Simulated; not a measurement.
# Tm2As4Cu2LiSi3Pd, r2SCAN: a self-consistent calculation at fixed positions

Program: an electronic-structure code (development build), plane waves with its own PAW datasets. The cell is a stack of two films. It was generated, and needn't be a real material.

## Input

Lengths are in Å, energies in eV and positions fractional. Keys for the starting density, mixing and convergence are left out.

```yaml
crystal:
  lattice:
    - [3.88868, -0.046546, -0.023031]
    - [-0.046546, 3.886641, -0.051048]
    - [-0.088423, -0.19599, 15.649951]
  atoms:
    - { symbol: Tm, position: [0.301542, 0.316254, 0.073338] }
    - { symbol: Tm, position: [0.761843, 0.806535, 0.391013] }
    - { symbol: As, position: [0.781625, 0.302569, 0.533927] }
    - { symbol: As, position: [0.292732, 0.845266, 0.527657] }
    - { symbol: As, position: [0.781848, 0.815199, 0.12902] }
    - { symbol: As, position: [0.26893, 0.321936, 0.323244] }
    - { symbol: Cu, position: [0.774548, 0.330578, 0.229404] }
    - { symbol: Cu, position: [0.270022, 0.837881, 0.227679] }
    - { symbol: Li, position: [0.220779, 0.89709, 0.918285] }
    - { symbol: Si, position: [0.205961, 0.397822, 0.831606] }
    - { symbol: Si, position: [0.697682, 0.914888, 0.836069] }
    - { symbol: Pd, position: [0.205752, 0.882239, 0.654067] }
    - { symbol: Si, position: [0.672162, 0.421941, 0.738566] }
kpoints:
  mp_grid: { grid: [5, 5, 2], shift: [0.0, 0.0, 0.5] }
magnetization:
  spin_polarized: false
scf:
  occupations: { method: gaussian, width: 0.0609 }
  lower_state_search: standard
hamiltonian:
  pseudopotentials: { kind: paw }
  xc: r2scan
basis:
  ecutwfc: 500
```

## Result

- Free energy: -67673.7878 eV per cell, -5205.6760 eV per atom (its zero depends on the PAW datasets)
- Energy extrapolated to zero smearing: -67673.7512 eV per cell
- Valence electrons: 177
- k-points at the start of the run: 25
- Spin: not polarised

Electrons near each atom are the smooth valence density's integral over a sphere (radii in Å: Tm 1.40, As 1.40, Cu 1.40, Li 1.40, Si 1.40, Pd 1.40). The spheres may overlap, only waves up to 11 Å⁻¹ are summed, and the values aren't ionic charges.

| Atom | Electrons |
|---|---|
| Tm 1 | 20.93 |
| Tm 2 | 20.96 |
| As 3 | 14.00 |
| As 4 | 14.79 |
| As 5 | 14.38 |
| As 6 | 14.37 |
| Cu 7 | 18.82 |
| Cu 8 | 18.83 |
| Li 9 | 3.28 |
| Si 10 | 3.39 |
| Si 11 | 3.34 |
| Pd 12 | 17.57 |
| Si 13 | 3.38 |

Long-wave Fourier components of the smooth valence density, as its integral over the cell times exp(-iG·r), in electrons:

| h k l | d, Å | Re | Im |
|---|---|---|---|
| 0 0 1 | 15.645 | -21.5 | -53.3 |
| 0 0 2 | 7.823 | -12.3 | -27.2 |
| 0 0 3 | 5.215 | -9.02 | 6.49 |
| 0 0 4 | 3.911 | -3.79 | -11.5 |
| 1 0 0 | 3.888 | -0.63 | -12.8 |
| 0 1 0 | 3.885 | 12.3 | 8.47 |
| 0 1 -1 | 3.793 | -7.08 | -25.9 |
| 1 0 -1 | 3.784 | -16.2 | -13.6 |
| 1 0 1 | 3.762 | 6.54 | -7.43 |
| 0 1 1 | 3.748 | -17.5 | -10.3 |
| 0 1 -2 | 3.516 | 4.55 | 2.34 |
| 1 0 -2 | 3.498 | 15.4 | 2.40 |
| 1 0 2 | 3.465 | -23.0 | 1.21 |
| 0 1 2 | 3.444 | -3.40 | -7.90 |

This state isn't known to be the ground state.
